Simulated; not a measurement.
# YRbS2, B3LYP: a self-consistent calculation at fixed positions

Program: an electronic-structure code (development build), plane waves with its own PAW datasets. The cell matches entry 2105804 of the Crystallography Open Database, at 0.990 times its volume per atom.

## Input

Lengths are in Å, energies in eV and positions fractional. Keys for the starting density, mixing and convergence are left out.

```yaml
crystal:
  lattice:
    - [4.030211, 0.0, 0.0]
    - [-2.015105, 3.490272, 0.0]
    - [-2.015105, 1.163424, 7.582205]
  atoms:
    - { symbol: "Y", position: [0.5, 0.5, 0.5] }
    - { symbol: Rb, position: [0.0, 0.0, 0.0] }
    - { symbol: S, position: [0.2309, 0.7691, 0.6927] }
    - { symbol: S, position: [0.7691, 0.2309, 0.3073] }
kpoints:
  mp_grid: { grid: [3, 3, 2], shift: [0, 0, 0] }
magnetization:
  spin_polarized: false
scf:
  occupations: { method: fermi_dirac }
hamiltonian:
  pseudopotentials: { kind: paw }
  xc: b3lyp
basis:
  ecutwfc: 420
```

## Result

The hybrid ran on the mesh above. Its free energy and density were then corrected to a 5×5×3 mesh, by adding the change that a BLYP run showed between the two meshes.

- Free energy: -8961.4628 eV per cell, -2240.3657 eV per atom (its zero depends on the PAW datasets)
- Valence electrons: 32
- k-points at the start of the run: 8
- Spin: not polarised

Electrons near each atom are the smooth valence density's integral over a sphere (radii in Å: Y 1.40, Rb 1.40, S 1.32). The spheres may overlap, only waves up to 11 Å⁻¹ are summed, and the values aren't ionic charges.

| Atom | Electrons |
|---|---|
| Y 1 | 8.79 |
| Rb 2 | 7.49 |
| S 3 | 5.46 |
| S 4 | 5.46 |

Long-wave Fourier components of the smooth valence density, as its integral over the cell times exp(-iG·r), in electrons:

| h k l | d, Å | Re | Im |
|---|---|---|---|
| 0 0 1 | 7.582 | -5.55 | 0.00 |
| 0 0 2 | 3.791 | 6.16 | 0.00 |
| 1 0 0 | 3.450 | -0.25 | 0.00 |
| 1 -1 -1 | 3.450 | -0.25 | 0.00 |
| 0 1 0 | 3.450 | -0.25 | 0.00 |
| 1 0 -1 | 3.337 | 4.28 | 0.00 |
| 1 -1 0 | 3.337 | 4.28 | 0.00 |
| 0 1 1 | 3.337 | 4.28 | 0.00 |
| 1 0 1 | 2.975 | 14.1 | 0.00 |
| 1 -1 -2 | 2.975 | 14.1 | 0.00 |
| 0 1 -1 | 2.975 | 14.1 | 0.00 |
| 1 0 -2 | 2.769 | 1.63 | 0.00 |
| 1 -1 1 | 2.769 | 1.63 | 0.00 |
| 0 1 2 | 2.769 | 1.63 | 0.00 |

This state isn't known to be the ground state.
